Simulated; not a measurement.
# Ge2Ni2Pr, RPBE: a self-consistent calculation at fixed positions

Program: an electronic-structure code (development build), plane waves with its own PAW datasets. The cell is strained, with displaced atoms. It was generated, and needn't be a real material.

## Input

Lengths are in Å, energies in eV and positions fractional. Keys for the starting density, mixing and convergence are left out.

```yaml
crystal:
  lattice:
    - [-0.012825, 4.1128, -0.090103]
    - [4.310698, -0.012825, 0.079821]
    - [2.053943, 2.157216, -4.92233]
  atoms:
    - { symbol: Ge, position: [0.383554, 0.378915, 0.260205] }
    - { symbol: Ge, position: [0.575439, 0.606528, 0.732838] }
    - { symbol: Ni, position: [0.241888, 0.770748, 0.530979] }
    - { symbol: Ni, position: [0.742233, 0.256871, 0.50006] }
    - { symbol: Pr, position: [0.022616, 0.024761, 0.972466] }
kpoints:
  mp_grid: { grid: [5, 5, 4], shift: [0.0, 0.0, 0.5] }
magnetization:
  spin_polarized: false
scf:
  occupations: { method: methfessel_paxton, width: 0.0683 }
  lower_state_search: "off"
hamiltonian:
  pseudopotentials: { kind: paw }
  xc: rpbe
basis:
  ecutwfc: 420
```

## Result

- Free energy: -27237.2179 eV per cell, -5447.4436 eV per atom (its zero depends on the PAW datasets)
- Energy extrapolated to zero smearing: -27237.2194 eV per cell
- Valence electrons: 77
- k-points at the start of the run: 50
- Spin: not polarised

Electrons near each atom are the smooth valence density's integral over a sphere (radii in Å: Ge 1.40, Ni 1.38, Pr 1.40). The spheres may overlap, only waves up to 11 Å⁻¹ are summed, and the values aren't ionic charges.

| Atom | Electrons |
|---|---|
| Ge 1 | 13.14 |
| Ge 2 | 13.42 |
| Ni 3 | 17.90 |
| Ni 4 | 17.80 |
| Pr 5 | 10.39 |

Long-wave Fourier components of the smooth valence density, as its integral over the cell times exp(-iG·r), in electrons:

| h k l | d, Å | Re | Im |
|---|---|---|---|
| 0 0 1 | 4.911 | -24.9 | 4.68 |
| 0 1 0 | 4.001 | -7.80 | -2.12 |
| 0 1 1 | 3.892 | -9.53 | 0.04 |
| 1 0 1 | 3.852 | -0.27 | -1.55 |
| 1 0 0 | 3.734 | -10.4 | -3.35 |
| 1 -1 0 | 2.981 | -2.39 | -2.05 |
| 1 1 1 | 2.967 | -3.50 | 6.50 |
| 0 1 -1 | 2.655 | 18.6 | -1.18 |
| 1 0 2 | 2.617 | 15.4 | 4.41 |
| 1 -1 1 | 2.616 | 26.2 | 1.44 |
| 0 1 2 | 2.561 | 24.8 | 0.51 |
| 1 1 2 | 2.546 | 20.7 | -6.98 |
| 1 1 0 | 2.533 | 33.1 | -1.41 |
| 1 0 -1 | 2.508 | 12.4 | -0.45 |

This state isn't known to be the ground state.
